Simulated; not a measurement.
# Sn2Se8Cu4Ba2, PBE: a self-consistent calculation at fixed positions

Program: an electronic-structure code (development build), plane waves with its own PAW datasets. The cell is a slab in vacuum. It was generated, and needn't be a real material.

## Input

Lengths are in Å, energies in eV and positions fractional. Keys for the starting density, mixing and convergence are left out.

```yaml
crystal:
  lattice:
    - [6.232059, 0.0, 0.0]
    - [-2.999202, 5.772001, 0.0]
    - [0.0, 0.0, 20.214667]
  atoms:
    - { symbol: Sn, position: [0.473029, 0.734587, 0.083388] }
    - { symbol: Sn, position: [0.736866, 0.366358, 0.357682] }
    - { symbol: Se, position: [0.107747, 0.276197, 0.076198] }
    - { symbol: Se, position: [0.386412, 0.063272, 0.33937] }
    - { symbol: Se, position: [0.807993, 0.680581, 0.083594] }
    - { symbol: Se, position: [0.710328, 0.7289, 0.364732] }
    - { symbol: Se, position: [0.5257, 0.95651, 0.178993] }
    - { symbol: Se, position: [0.009294, 0.434485, 0.258598] }
    - { symbol: Se, position: [0.504284, 0.914059, 0.542784] }
    - { symbol: Se, position: [0.006438, 0.443566, 0.456417] }
    - { symbol: Cu, position: [0.80625, 0.337557, 0.1605] }
    - { symbol: Cu, position: [0.412479, 0.752461, 0.276722] }
    - { symbol: Cu, position: [0.815463, 0.395177, 0.00974] }
    - { symbol: Cu, position: [0.453707, 0.77909, 0.423381] }
    - { symbol: Ba, position: [0.058109, 0.947139, 0.21918] }
    - { symbol: Ba, position: [0.006397, 0.88193, 0.506603] }
kpoints:
  mp_grid: { grid: [3, 3, 1], shift: [0.0, 0.5, 0.0] }
magnetization:
  spin_polarized: false
scf:
  occupations: { method: cold, width: 0.1239 }
  lower_state_search: "off"
hamiltonian:
  pseudopotentials: { kind: paw }
  xc: pbe
basis:
  ecutwfc: 420
```

## Result

- Free energy: -94205.2808 eV per cell, -5887.8300 eV per atom (its zero depends on the PAW datasets)
- Energy extrapolated to zero smearing: -94205.2784 eV per cell
- Valence electrons: 252
- k-points at the start of the run: 5
- Spin: not polarised

Electrons near each atom are the smooth valence density's integral over a sphere (radii in Å: Sn 1.40, Se 1.40, Cu 1.40, Ba 1.40). The spheres may overlap, only waves up to 11 Å⁻¹ are summed, and the values aren't ionic charges.

| Atom | Electrons |
|---|---|
| Sn 1 | 12.46 |
| Sn 2 | 12.66 |
| Se 3 | 14.87 |
| Se 4 | 15.39 |
| Se 5 | 15.23 |
| Se 6 | 15.34 |
| Se 7 | 15.38 |
| Se 8 | 15.21 |
| Se 9 | 14.92 |
| Se 10 | 15.03 |
| Cu 11 | 18.57 |
| Cu 12 | 18.62 |
| Cu 13 | 18.13 |
| Cu 14 | 18.63 |
| Ba 15 | 7.40 |
| Ba 16 | 7.36 |

Long-wave Fourier components of the smooth valence density, as its integral over the cell times exp(-iG·r), in electrons:

| h k l | d, Å | Re | Im |
|---|---|---|---|
| 0 0 1 | 20.215 | -11.2 | -142 |
| 0 0 2 | 10.107 | 17.2 | -7.36 |
| 0 0 3 | 6.738 | 1.77 | -39.1 |
| 0 1 0 | 5.772 | -14.0 | 27.2 |
| 0 1 1 | 5.550 | -13.3 | -24.4 |
| 0 1 -1 | 5.550 | -40.0 | -42.6 |
| 1 0 0 | 5.530 | -15.6 | 34.8 |
| 1 -1 0 | 5.437 | -73.9 | 29.0 |
| 1 0 1 | 5.334 | 42.9 | 33.9 |
| 1 0 -1 | 5.334 | 13.2 | 9.93 |
| 1 -1 1 | 5.251 | 28.2 | 30.6 |
| 1 -1 -1 | 5.251 | -2.80 | -50.4 |
| 0 0 4 | 5.054 | -1.37 | -25.0 |
| 0 1 2 | 5.012 | -28.4 | -1.38 |

This state isn't known to be the ground state.
